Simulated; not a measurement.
# Sr2As4Cu8, PBE: a self-consistent calculation at fixed positions

Program: an electronic-structure code (development build), plane waves with its own PAW datasets. The cell is a slab in vacuum. It was generated, and needn't be a real material.

## Input

Lengths are in Å, energies in eV and positions fractional. Keys for the starting density, mixing and convergence are left out.

```yaml
crystal:
  lattice:
    - [8.358815, 0.0, 0.0]
    - [-1.146575, -4.103076, 0.0]
    - [0.0, 0.0, 15.845564]
  atoms:
    - { symbol: Sr, position: [0.938626, 0.393853, 0.189177] }
    - { symbol: Sr, position: [0.839037, 0.862305, 0.412095] }
    - { symbol: As, position: [0.725803, 0.262134, 0.016831] }
    - { symbol: As, position: [0.650523, 0.749877, 0.23217] }
    - { symbol: As, position: [0.22081, 0.042846, 0.130412] }
    - { symbol: As, position: [0.115475, 0.486155, 0.356959] }
    - { symbol: Cu, position: [0.360351, 0.602913, 0.216491] }
    - { symbol: Cu, position: [0.270333, 0.049981, 0.446767] }
    - { symbol: Cu, position: [0.500035, 0.145894, 0.151358] }
    - { symbol: Cu, position: [0.423182, 0.670667, 0.377066] }
    - { symbol: Cu, position: [0.279178, 0.548833, 0.052843] }
    - { symbol: Cu, position: [0.216949, 0.052868, 0.288575] }
    - { symbol: Cu, position: [0.637218, 0.727775, 0.081156] }
    - { symbol: Cu, position: [0.576703, 0.224784, 0.312551] }
kpoints:
  mp_grid: { grid: [3, 5, 1], shift: [0.5, 0.5, 0.0] }
magnetization:
  spin_polarized: false
scf:
  occupations: { method: fermi_dirac }
  lower_state_search: "off"
hamiltonian:
  pseudopotentials: { kind: paw }
  xc: pbe
basis:
  ecutwfc: 420
```

## Result

- Free energy: -79513.3358 eV per cell, -5679.5240 eV per atom (its zero depends on the PAW datasets)
- Energy extrapolated to zero smearing: -79513.2217 eV per cell
- Valence electrons: 232
- k-points at the start of the run: 8
- Spin: not polarised

Electrons near each atom are the smooth valence density's integral over a sphere (radii in Å: Sr 1.40, As 1.40, Cu 1.40). The spheres may overlap, only waves up to 11 Å⁻¹ are summed, and the values aren't ionic charges.

| Atom | Electrons |
|---|---|
| Sr 1 | 8.04 |
| Sr 2 | 7.97 |
| As 3 | 13.83 |
| As 4 | 14.22 |
| As 5 | 14.21 |
| As 6 | 14.10 |
| Cu 7 | 18.66 |
| Cu 8 | 18.18 |
| Cu 9 | 18.69 |
| Cu 10 | 18.40 |
| Cu 11 | 18.26 |
| Cu 12 | 18.59 |
| Cu 13 | 18.57 |
| Cu 14 | 18.44 |

Long-wave Fourier components of the smooth valence density, as its integral over the cell times exp(-iG·r), in electrons:

| h k l | d, Å | Re | Im |
|---|---|---|---|
| 0 0 1 | 15.846 | 18.8 | -156 |
| 1 0 0 | 8.050 | -60.5 | -41.3 |
| 0 0 2 | 7.923 | -19.4 | -4.99 |
| 1 0 1 | 7.177 | -47.5 | 67.3 |
| 1 0 -1 | 7.177 | 15.8 | -21.6 |
| 1 0 2 | 5.647 | 25.9 | 21.8 |
| 1 0 -2 | 5.647 | -0.34 | -7.48 |
| 0 0 3 | 5.282 | 17.0 | -40.5 |
| 1 0 3 | 4.416 | -11.5 | 14.3 |
| 1 0 -3 | 4.416 | 15.3 | 1.28 |
| 1 -1 0 | 4.133 | -0.42 | 6.32 |
| 0 1 0 | 4.103 | 2.64 | 2.37 |
| 2 0 0 | 4.025 | -38.9 | -17.8 |
| 1 -1 1 | 3.999 | -2.79 | 13.3 |

This state isn't known to be the ground state.
